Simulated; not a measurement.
# MnSiIr, HSE06: a self-consistent calculation at fixed positions

Program: an electronic-structure code (development build), plane waves with its own PAW datasets. The cell is a known structure type with other elements put in, at an estimated volume. It was generated, and needn't be a real material.

## Input

Lengths are in Å, energies in eV and positions fractional. Keys for the starting density, mixing and convergence are left out.

```yaml
crystal:
  lattice:
    - [0.0, 2.908272, 2.908272]
    - [2.908272, 0.0, 2.908272]
    - [2.908272, 2.908272, 0.0]
  atoms:
    - { symbol: Mn, position: [0.0, 0.0, 0.0], spin: 4.5 }
    - { symbol: Si, position: [0.25, 0.25, 0.25] }
    - { symbol: Ir, position: [0.5, 0.5, 0.5], spin: 1.0 }
kpoints:
  mp_grid: { grid: [3, 3, 3], shift: [0, 0, 0] }
magnetization:
  spin_polarized: true
scf:
  occupations: { method: fermi_dirac }
hamiltonian:
  pseudopotentials: { kind: paw }
  xc: hse06
basis:
  ecutwfc: 420
```

## Result

The hybrid ran on the mesh above. Its free energy and density were then corrected to a 5×5×5 mesh, by adding the change that a PBE run showed between the two meshes.

- Free energy: -16472.2815 eV per cell, -5490.7605 eV per atom (its zero depends on the PAW datasets)
- Valence electrons: 36
- k-points at the start of the run: 4
- Spin: collinear
- Total spin moment of the cell: about 3.8 μB

Electrons near each atom are the smooth valence density's integral over a sphere (radii in Å: Mn 1.40, Si 1.40, Ir 1.40). The spheres may overlap, only waves up to 11 Å⁻¹ are summed, and the values aren't ionic charges. The spin moments are the program's own, from other spheres that don't overlap.

| Atom | Electrons | Spin moment, μB |
|---|---|---|
| Mn 1 | 14.22 | 3.96 |
| Si 2 | 3.80 | -0.15 |
| Ir 3 | 16.03 | -0.21 |

Long-wave Fourier components of the smooth valence density, as the integral over the cell of the density times exp(-iG·r), in electrons:

| h k l | d, Å | Re | Im |
|---|---|---|---|
| 0 0 1 | 3.358 | -0.06 | -1.37 |
| 0 1 0 | 3.358 | -0.06 | -1.37 |
| 1 0 0 | 3.358 | -0.06 | -1.37 |
| 1 1 1 | 3.358 | -0.06 | 1.37 |
| 0 1 1 | 2.908 | 18.8 | 0.00 |
| 1 0 1 | 2.908 | 18.8 | 0.00 |
| 1 1 0 | 2.908 | 18.8 | 0.00 |
| 0 1 -1 | 2.057 | 13.7 | 0.00 |
| 1 0 -1 | 2.057 | 13.7 | 0.00 |
| 1 1 2 | 2.057 | 13.7 | 0.00 |
| 1 -1 0 | 2.057 | 13.7 | 0.00 |
| 1 2 1 | 2.057 | 13.7 | 0.00 |
| 2 1 1 | 2.057 | 13.7 | 0.00 |
| 0 1 2 | 1.754 | 2.23 | -0.22 |

This state isn't known to be the ground state. The atoms' spin moments are those before the correction to the finer mesh.
